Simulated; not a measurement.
# Os2B4, PBE with spin-orbit coupling: a self-consistent calculation at fixed positions

Program: an electronic-structure code (development build), plane waves with its own PAW datasets. The cell is a known structure type with other elements put in, at an estimated volume. It was generated, and needn't be a real material.

## Input

Lengths are in Å, energies in eV and positions fractional. Keys for the starting density, mixing and convergence are left out.

```yaml
crystal:
  lattice:
    - [0.0, 3.852358, 0.0]
    - [0.0, -1.926179, 3.554491]
    - [3.349275, 1.926179, 0.0]
  atoms:
    - { symbol: Os, position: [0.0, 0.0, 0.0] }
    - { symbol: Os, position: [0.25, 0.5, 0.5] }
    - { symbol: B, position: [0.67, 0.0, 0.66] }
    - { symbol: B, position: [0.33, 0.0, 0.34] }
    - { symbol: B, position: [0.58, 0.5, 0.84] }
    - { symbol: B, position: [0.92, 0.5, 0.16] }
kpoints:
  mp_grid: { grid: [6, 5, 5], shift: [0.5, 0.5, 0.0] }
magnetization:
  noncollinear: true
  spin_orbit: true
scf:
  occupations: { method: fermi_dirac, width: 0.0163 }
hamiltonian:
  pseudopotentials: { kind: paw_fr }
  xc: pbe
basis:
  ecutwfc: 420
```

## Result

- Free energy: -23448.6299 eV per cell, -3908.1050 eV per atom (its zero depends on the PAW datasets)
- Energy extrapolated to zero smearing: -23448.6299 eV per cell
- Valence electrons: 44
- k-points at the start of the run: 75
- Spin: spinor wavefunctions, with every site's spin moment under 0.01 μB

Electrons near each atom are the smooth valence density's integral over a sphere (radii in Å: Os 1.40, B 1.15). The spheres may overlap, only waves up to 11 Å⁻¹ are summed, and the values aren't ionic charges.

| Atom | Electrons |
|---|---|
| Os 1 | 16.27 |
| Os 2 | 16.27 |
| B 3 | 3.50 |
| B 4 | 3.50 |
| B 5 | 3.50 |
| B 6 | 3.50 |

Long-wave Fourier components of the smooth valence density, as the integral over the cell of the density times exp(-iG·r), in electrons:

| h k l | d, Å | Re | Im |
|---|---|---|---|
| 1 0 0 | 3.023 | 7.84 | -7.84 |
| 1 0 1 | 3.023 | 7.84 | 7.84 |
| 1 -1 0 | 3.023 | 7.84 | 7.84 |
| 1 -1 1 | 3.023 | 7.84 | -7.84 |
| 0 1 1 | 2.438 | 12.2 | 0.00 |
| 0 1 -1 | 2.438 | 12.2 | 0.00 |
| 1 1 0 | 1.933 | 4.35 | 4.35 |
| 1 1 1 | 1.933 | 4.35 | -4.35 |
| 1 -2 0 | 1.933 | 4.35 | -4.35 |
| 1 -2 1 | 1.933 | 4.35 | 4.35 |
| 1 0 2 | 1.864 | 5.22 | -5.22 |
| 1 0 -1 | 1.864 | 5.22 | 5.22 |
| 1 -1 2 | 1.864 | 5.22 | 5.22 |
| 1 -1 -1 | 1.864 | 5.22 | -5.22 |

This state isn't known to be the ground state.
